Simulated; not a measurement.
# Rh3Mn3, a composed functional: a self-consistent calculation at fixed positions

Program: an electronic-structure code (development build), plane waves with its own PAW datasets. The cell is a slab in vacuum. It was generated, and needn't be a real material.

## Input

Lengths are in Å, energies in eV and positions fractional. Keys for the starting density, mixing and convergence are left out.

```yaml
crystal:
  lattice:
    - [3.051135, 0.0, 0.0]
    - [0.070283, 4.273927, 0.0]
    - [0.0, 0.0, 21.72911041]
  atoms:
    - { symbol: Rh, position: [0.489743, 0.702887, 0.3911803] }
    - { symbol: Rh, position: [0.474006, 0.169873, 0.49911886] }
    - { symbol: Rh, position: [0.571467, 0.700346, 0.6088197] }
    - { symbol: Mn, position: [0.014892, 0.218813, 0.40728959] }
    - { symbol: Mn, position: [0.953082, 0.714049, 0.50137877] }
    - { symbol: Mn, position: [0.98785, 0.16648, 0.59861927] }
kpoints:
  mp_grid: { grid: [6, 4, 1], shift: [0.5, 0.5, 0.0] }
magnetization:
  spin_polarized: false
scf:
  occupations: { method: fermi_dirac }
  lower_state_search: "off"
hamiltonian:
  pseudopotentials: { kind: paw }
  xc: { exchange: { pbe: 0.48, rpbe: 0.52 }, correlation: pbesol }
efield:
  axis: 3
  dipole_correction: true
basis:
  ecutwfc: 420
```

## Result

- Free energy: -30956.6701 eV per cell, -5159.4450 eV per atom (its zero depends on the PAW datasets)
- Energy extrapolated to zero smearing: -30956.3823 eV per cell
- Valence electrons: 96
- k-points at the start of the run: 12
- Spin: not polarised

Electrons near each atom are the smooth valence density's integral over a sphere (radii in Å: Rh 1.40, Mn 1.40). The spheres may overlap, only waves up to 11 Å⁻¹ are summed, and the values aren't ionic charges.

| Atom | Electrons |
|---|---|
| Rh 1 | 16.03 |
| Rh 2 | 16.35 |
| Rh 3 | 16.09 |
| Mn 4 | 14.42 |
| Mn 5 | 14.46 |
| Mn 6 | 14.39 |

Long-wave Fourier components of the smooth valence density, as its integral over the cell times exp(-iG·r), in electrons:

| h k l | d, Å | Re | Im |
|---|---|---|---|
| 0 0 1 | 21.729 | -82.3 | 0.49 |
| 0 0 2 | 10.865 | 47.9 | -0.46 |
| 0 0 3 | 7.243 | -8.76 | -0.26 |
| 0 0 4 | 5.432 | -18.4 | 1.32 |
| 0 0 5 | 4.346 | 24.5 | -2.11 |
| 0 1 0 | 4.274 | 4.26 | 3.11 |
| 0 1 1 | 4.194 | -5.07 | 0.74 |
| 0 1 -1 | 4.194 | -3.90 | -3.40 |
| 0 1 2 | 3.977 | 6.13 | -5.88 |
| 0 1 -2 | 3.977 | 3.59 | 0.61 |
| 0 1 3 | 3.681 | -6.75 | 8.63 |
| 0 1 -3 | 3.681 | -2.76 | 2.55 |
| 0 0 6 | 3.622 | -11.0 | 2.10 |
| 0 1 4 | 3.359 | 6.28 | -6.47 |

This state isn't known to be the ground state.
